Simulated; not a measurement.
# LuI, BLYP: a self-consistent calculation at fixed positions

Program: an electronic-structure code (development build), plane waves with its own PAW datasets. The cell is a known structure type with other elements put in, at an estimated volume. It was generated, and needn't be a real material.

## Input

Lengths are in Å, energies in eV and positions fractional. Keys for the starting density, mixing and convergence are left out.

```yaml
crystal:
  lattice:
    - [4.451799, 0.0, 0.0]
    - [0.0, 4.451799, 0.0]
    - [0.0, 0.0, 4.451799]
  atoms:
    - { symbol: Lu, position: [0.0, 0.0, 0.0] }
    - { symbol: I, position: [0.5, 0.5, 0.5] }
kpoints:
  mp_grid: { grid: [4, 4, 4], shift: [0.5, 0.5, 0.5] }
magnetization:
  spin_polarized: false
scf:
  occupations: { method: fermi_dirac, width: 0.0612 }
  lower_state_search: "off"
hamiltonian:
  pseudopotentials: { kind: paw }
  xc: blyp
basis:
  ecutwfc: 420
```

## Result

- Free energy: -22286.4714 eV per cell, -11143.2357 eV per atom (its zero depends on the PAW datasets)
- Energy extrapolated to zero smearing: -22286.4428 eV per cell
- Valence electrons: 42
- k-points at the start of the run: 4
- Spin: not polarised

Electrons near each atom are the smooth valence density's integral over a sphere (radii in Å: Lu 1.40, I 1.40). The spheres may overlap, only waves up to 11 Å⁻¹ are summed, and the values aren't ionic charges.

| Atom | Electrons |
|---|---|
| Lu 1 | 22.54 |
| I 2 | 15.06 |

Long-wave Fourier components of the smooth valence density, as its integral over the cell times exp(-iG·r), in electrons:

| h k l | d, Å | Re | Im |
|---|---|---|---|
| 0 0 1 | 4.452 | 7.13 | 0.00 |
| 0 1 0 | 4.452 | 7.13 | 0.00 |
| 1 0 0 | 4.452 | 7.13 | 0.00 |
| 0 1 1 | 3.148 | 28.1 | 0.00 |
| 0 1 -1 | 3.148 | 28.1 | 0.00 |
| 1 0 1 | 3.148 | 28.1 | 0.00 |
| 1 0 -1 | 3.148 | 28.1 | 0.00 |
| 1 1 0 | 3.148 | 28.1 | 0.00 |
| 1 -1 0 | 3.148 | 28.1 | 0.00 |
| 1 1 1 | 2.570 | 6.84 | 0.00 |
| 1 1 -1 | 2.570 | 6.84 | 0.00 |
| 1 -1 1 | 2.570 | 6.84 | 0.00 |
| 1 -1 -1 | 2.570 | 6.84 | 0.00 |
| 0 0 2 | 2.226 | 21.3 | 0.00 |

This state isn't known to be the ground state.
